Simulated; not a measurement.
# YPd2Sn, PBE: a self-consistent calculation at fixed positions

Program: an electronic-structure code (development build), plane waves with its own PAW datasets. The cell matches entry 1523933 of the Crystallography Open Database, at 1.033 times its volume per atom.

## Input

Lengths are in Å, energies in eV and positions fractional. Keys for the starting density, mixing and convergence are left out.

```yaml
crystal:
  lattice:
    - [0.0, 3.396503, 3.396503]
    - [3.396503, 0.0, 3.396503]
    - [3.396503, 3.396503, 0.0]
  atoms:
    - { symbol: "Y", position: [0.5, 0.5, 0.5] }
    - { symbol: Pd, position: [0.25, 0.25, 0.25] }
    - { symbol: Pd, position: [0.75, 0.75, 0.75] }
    - { symbol: Sn, position: [0.0, 0.0, 0.0] }
kpoints:
  mp_grid: { grid: [5, 5, 5], shift: [0.0, 0.0, 0.0] }
magnetization:
  spin_polarized: false
scf:
  occupations: { method: fermi_dirac }
  lower_state_search: "off"
hamiltonian:
  pseudopotentials: { kind: paw }
  xc: pbe
basis:
  ecutwfc: 420
```

## Result

- Free energy: -23822.0664 eV per cell, -5955.5166 eV per atom (its zero depends on the PAW datasets)
- Energy extrapolated to zero smearing: -23822.0316 eV per cell
- Valence electrons: 61
- k-points at the start of the run: 10
- Spin: not polarised

Electrons near each atom are the smooth valence density's integral over a sphere (radii in Å: Y 1.40, Pd 1.40, Sn 1.40). The spheres may overlap, only waves up to 11 Å⁻¹ are summed, and the values aren't ionic charges.

| Atom | Electrons |
|---|---|
| Y 1 | 8.95 |
| Pd 2 | 17.30 |
| Pd 3 | 17.30 |
| Sn 4 | 12.28 |

Long-wave Fourier components of the smooth valence density, as its integral over the cell times exp(-iG·r), in electrons:

| h k l | d, Å | Re | Im |
|---|---|---|---|
| 0 1 0 | 3.922 | 3.10 | 0.00 |
| 1 0 0 | 3.922 | 3.10 | 0.00 |
| 1 1 1 | 3.922 | 3.10 | 0.00 |
| 0 0 1 | 3.922 | 3.10 | 0.00 |
| 0 1 1 | 3.397 | -10.6 | 0.00 |
| 1 0 1 | 3.397 | -10.6 | 0.00 |
| 1 1 0 | 3.397 | -10.6 | 0.00 |
| 0 1 -1 | 2.402 | 29.2 | 0.00 |
| 1 0 -1 | 2.402 | 29.2 | 0.00 |
| 1 1 2 | 2.402 | 29.2 | 0.00 |
| 1 2 1 | 2.402 | 29.2 | 0.00 |
| 1 -1 0 | 2.402 | 29.2 | 0.00 |
| 2 1 1 | 2.402 | 29.2 | 0.00 |
| 0 2 1 | 2.048 | 2.40 | 0.00 |

This state isn't known to be the ground state.
